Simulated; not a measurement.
# K2Sn2P2, PBE: a self-consistent calculation at fixed positions

Program: an electronic-structure code (development build), plane waves with its own PAW datasets. The cell is a known structure type with other elements put in, then strained and with its atoms displaced. It was generated, and needn't be a real material.

## Input

Lengths are in Å, energies in eV and positions fractional. Keys for the starting density, mixing and convergence are left out.

```yaml
crystal:
  lattice:
    - [4.184687, 0.018872, -0.014757]
    - [-2.076, 3.658376, -0.010599]
    - [-0.046107, -0.064857, 12.974108]
  atoms:
    - { symbol: K, position: [0.317012, 0.692587, 0.001639] }
    - { symbol: K, position: [0.619873, 0.30138, 0.506483] }
    - { symbol: Sn, position: [0.066956, 0.045817, 0.301317] }
    - { symbol: Sn, position: [0.029305, 0.035467, 0.792292] }
    - { symbol: P, position: [0.333823, 0.676247, 0.658155] }
    - { symbol: P, position: [0.633917, 0.316437, 0.193472] }
kpoints:
  mp_grid: { grid: [5, 5, 2], shift: [0.0, 0.0, 0.0] }
magnetization:
  spin_polarized: false
scf:
  occupations: { method: fermi_dirac }
  lower_state_search: "off"
hamiltonian:
  pseudopotentials: { kind: paw }
  xc: pbe
basis:
  ecutwfc: 420
```

## Result

- Free energy: -16636.1823 eV per cell, -2772.6971 eV per atom (its zero depends on the PAW datasets)
- Energy extrapolated to zero smearing: -16636.1752 eV per cell
- Valence electrons: 56
- k-points at the start of the run: 26
- Spin: not polarised

Electrons near each atom are the smooth valence density's integral over a sphere (radii in Å: K 1.40, Sn 1.40, P 1.39). The spheres may overlap, only waves up to 11 Å⁻¹ are summed, and the values aren't ionic charges.

| Atom | Electrons |
|---|---|
| K 1 | 7.83 |
| K 2 | 7.87 |
| Sn 3 | 12.15 |
| Sn 4 | 12.03 |
| P 5 | 4.16 |
| P 6 | 4.30 |

Long-wave Fourier components of the smooth valence density, as its integral over the cell times exp(-iG·r), in electrons:

| h k l | d, Å | Re | Im |
|---|---|---|---|
| 0 0 1 | 12.973 | -1.71 | 0.00 |
| 0 0 2 | 6.487 | -9.86 | 6.16 |
| 0 0 3 | 4.324 | 1.48 | 1.17 |
| 0 1 0 | 3.668 | 12.2 | -4.93 |
| 1 0 0 | 3.649 | 8.23 | -7.15 |
| 1 -1 0 | 3.621 | 9.72 | -2.30 |
| 0 1 -1 | 3.538 | 3.77 | 8.93 |
| 1 0 -1 | 3.522 | 0.24 | -7.77 |
| 0 1 1 | 3.520 | -4.58 | 9.38 |
| 1 0 1 | 3.502 | 2.94 | -5.51 |
| 1 -1 -1 | 3.489 | 3.18 | 7.85 |
| 1 -1 1 | 3.486 | -6.76 | 7.81 |
| 0 0 4 | 3.243 | 15.9 | -13.3 |
| 0 1 -2 | 3.206 | -18.9 | -6.69 |

This state isn't known to be the ground state.
